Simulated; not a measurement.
# B8Br8, a composed functional: a self-consistent calculation at fixed positions

Program: an electronic-structure code (development build), plane waves with its own PAW datasets. The cell is a known structure type with other elements put in, then strained and with its atoms displaced. It was generated, and needn't be a real material.

## Input

Lengths are in Å, energies in eV and positions fractional. Keys for the starting density, mixing and convergence are left out.

```yaml
crystal:
  lattice:
    - [6.209433, -0.109054, 0.109246]
    - [-0.212051, 12.431422, -0.172448]
    - [-0.447064, -0.050456, 4.280578]
  atoms:
    - { symbol: B, position: [0.2074, 0.052459, 0.803872] }
    - { symbol: B, position: [0.797159, 0.544386, 0.69913] }
    - { symbol: B, position: [0.792572, 0.951138, 0.189906] }
    - { symbol: B, position: [0.212117, 0.454561, 0.297617] }
    - { symbol: Br, position: [0.671922, 0.140408, 0.819786] }
    - { symbol: Br, position: [0.340275, 0.643849, 0.670071] }
    - { symbol: Br, position: [0.332869, 0.854698, 0.18027] }
    - { symbol: Br, position: [0.654495, 0.360617, 0.328716] }
    - { symbol: Br, position: [0.04948, 0.152524, 0.486155] }
    - { symbol: Br, position: [0.944348, 0.651189, 0.031538] }
    - { symbol: Br, position: [0.955955, 0.851973, 0.526185] }
    - { symbol: Br, position: [0.048335, 0.344448, 0.981768] }
    - { symbol: B, position: [0.404067, 0.143299, 0.05267] }
    - { symbol: B, position: [0.594469, 0.642139, 0.419703] }
    - { symbol: B, position: [0.603452, 0.857939, 0.93315] }
    - { symbol: B, position: [0.405253, 0.359174, 0.557432] }
kpoints:
  mp_grid: { grid: [3, 2, 4], shift: [0.0, 0.5, 0.5] }
magnetization:
  spin_polarized: false
scf:
  occupations: { method: fermi_dirac, width: 0.0269 }
  lower_state_search: "off"
hamiltonian:
  pseudopotentials: { kind: paw }
  xc: { exchange: r2scan, correlation: pbesol }
basis:
  ecutwfc: 500
```

## Result

- Free energy: -23628.0153 eV per cell, -1476.7510 eV per atom (its zero depends on the PAW datasets)
- Energy extrapolated to zero smearing: -23628.0126 eV per cell
- Valence electrons: 80
- k-points at the start of the run: 12
- Spin: not polarised

Electrons near each atom are the smooth valence density's integral over a sphere (radii in Å: B 1.15, Br 1.40). The spheres may overlap, only waves up to 11 Å⁻¹ are summed, and the values aren't ionic charges.

| Atom | Electrons |
|---|---|
| B 1 | 2.34 |
| B 2 | 2.26 |
| B 3 | 2.30 |
| B 4 | 2.28 |
| Br 5 | 6.18 |
| Br 6 | 6.19 |
| Br 7 | 6.15 |
| Br 8 | 6.25 |
| Br 9 | 6.14 |
| Br 10 | 6.15 |
| Br 11 | 6.11 |
| Br 12 | 6.15 |
| B 13 | 2.41 |
| B 14 | 2.33 |
| B 15 | 2.35 |
| B 16 | 2.47 |

Long-wave Fourier components of the smooth valence density, as its integral over the cell times exp(-iG·r), in electrons:

| h k l | d, Å | Re | Im |
|---|---|---|---|
| 0 1 0 | 12.422 | 0.04 | -0.04 |
| 0 2 0 | 6.211 | -6.52 | -0.05 |
| 1 0 0 | 6.184 | 4.47 | 0.03 |
| 1 -1 0 | 5.620 | -1.45 | 0.24 |
| 1 1 0 | 5.456 | 2.90 | -0.22 |
| 1 -2 0 | 4.466 | -1.01 | 0.76 |
| 1 2 0 | 4.303 | -0.36 | 0.44 |
| 0 0 1 | 4.287 | -0.24 | -0.12 |
| 0 3 0 | 4.141 | -0.26 | -0.07 |
| 0 1 -1 | 4.086 | 0.88 | -0.87 |
| 0 1 1 | 4.019 | 2.27 | 0.84 |
| 1 0 -1 | 3.676 | 0.67 | 0.10 |
| 0 2 -1 | 3.573 | -11.9 | -0.27 |
| 1 1 -1 | 3.526 | -10.5 | -0.23 |

This state isn't known to be the ground state.
